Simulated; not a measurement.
# I8Ga2V, r2SCAN: a self-consistent calculation at fixed positions

Program: an electronic-structure code (development build), plane waves with its own PAW datasets. The cell is a known structure type with other elements put in, then strained and with its atoms displaced. It was generated, and needn't be a real material.

## Input

Lengths are in Å, energies in eV and positions fractional. Keys for the starting density, mixing and convergence are left out.

```yaml
crystal:
  lattice:
    - [6.69323, 4.162459, 0.014512]
    - [6.688432, -4.154764, 0.006841]
    - [0.684614, -0.006398, -7.392625]
  atoms:
    - { symbol: I, position: [0.161926, 0.161639, 0.35649] }
    - { symbol: I, position: [0.850726, 0.829377, 0.644806] }
    - { symbol: I, position: [0.321774, 0.901836, 0.856419] }
    - { symbol: I, position: [0.104635, 0.664109, 0.142733] }
    - { symbol: I, position: [0.663837, 0.10591, 0.14261] }
    - { symbol: I, position: [0.908292, 0.334359, 0.845086] }
    - { symbol: I, position: [0.383756, 0.397471, 0.682368] }
    - { symbol: I, position: [0.603563, 0.6206, 0.303083] }
    - { symbol: Ga, position: [0.206874, 0.230933, 0.650943] }
    - { symbol: Ga, position: [0.785904, 0.79306, 0.350623] }
    - { symbol: V, position: [0.017679, 0.969964, 0.006173] }
kpoints:
  mp_grid: { grid: [3, 3, 3], shift: [0.0, 0.5, 0.5] }
magnetization:
  spin_polarized: false
scf:
  occupations: { method: fermi_dirac }
  lower_state_search: "off"
hamiltonian:
  pseudopotentials: { kind: paw }
  xc: r2scan
basis:
  ecutwfc: 500
```

## Result

- Free energy: -70724.5839 eV per cell, -6429.5076 eV per atom (its zero depends on the PAW datasets)
- Energy extrapolated to zero smearing: -70724.4870 eV per cell
- Valence electrons: 175
- k-points at the start of the run: 14
- Spin: not polarised

Electrons near each atom are the smooth valence density's integral over a sphere (radii in Å: I 1.40, Ga 1.40, V 1.40). The spheres may overlap, only waves up to 11 Å⁻¹ are summed, and the values aren't ionic charges.

| Atom | Electrons |
|---|---|
| I 1 | 15.17 |
| I 2 | 15.18 |
| I 3 | 15.21 |
| I 4 | 15.24 |
| I 5 | 15.15 |
| I 6 | 15.17 |
| I 7 | 15.19 |
| I 8 | 15.15 |
| Ga 9 | 12.41 |
| Ga 10 | 12.29 |
| V 11 | 12.29 |

Long-wave Fourier components of the smooth valence density, as its integral over the cell times exp(-iG·r), in electrons:

| h k l | d, Å | Re | Im |
|---|---|---|---|
| 0 0 1 | 7.394 | 4.65 | -0.09 |
| 1 0 0 | 7.060 | 21.3 | -4.42 |
| 0 1 0 | 7.052 | 17.1 | 2.93 |
| 1 1 0 | 6.663 | -10.6 | 2.00 |
| 0 1 1 | 5.234 | 34.7 | -0.05 |
| 1 0 1 | 5.229 | 33.1 | 2.50 |
| 1 1 1 | 5.189 | 38.3 | -0.66 |
| 1 0 -1 | 4.992 | -10.8 | -4.83 |
| 0 1 -1 | 4.981 | -8.78 | 5.29 |
| 1 1 -1 | 4.741 | 24.9 | 0.57 |
| 1 -1 0 | 4.159 | 34.7 | -0.78 |
| 2 1 0 | 3.921 | -22.6 | -1.16 |
| 1 2 0 | 3.916 | -19.4 | 3.51 |
| 0 0 2 | 3.697 | -31.7 | -2.73 |

This state isn't known to be the ground state.
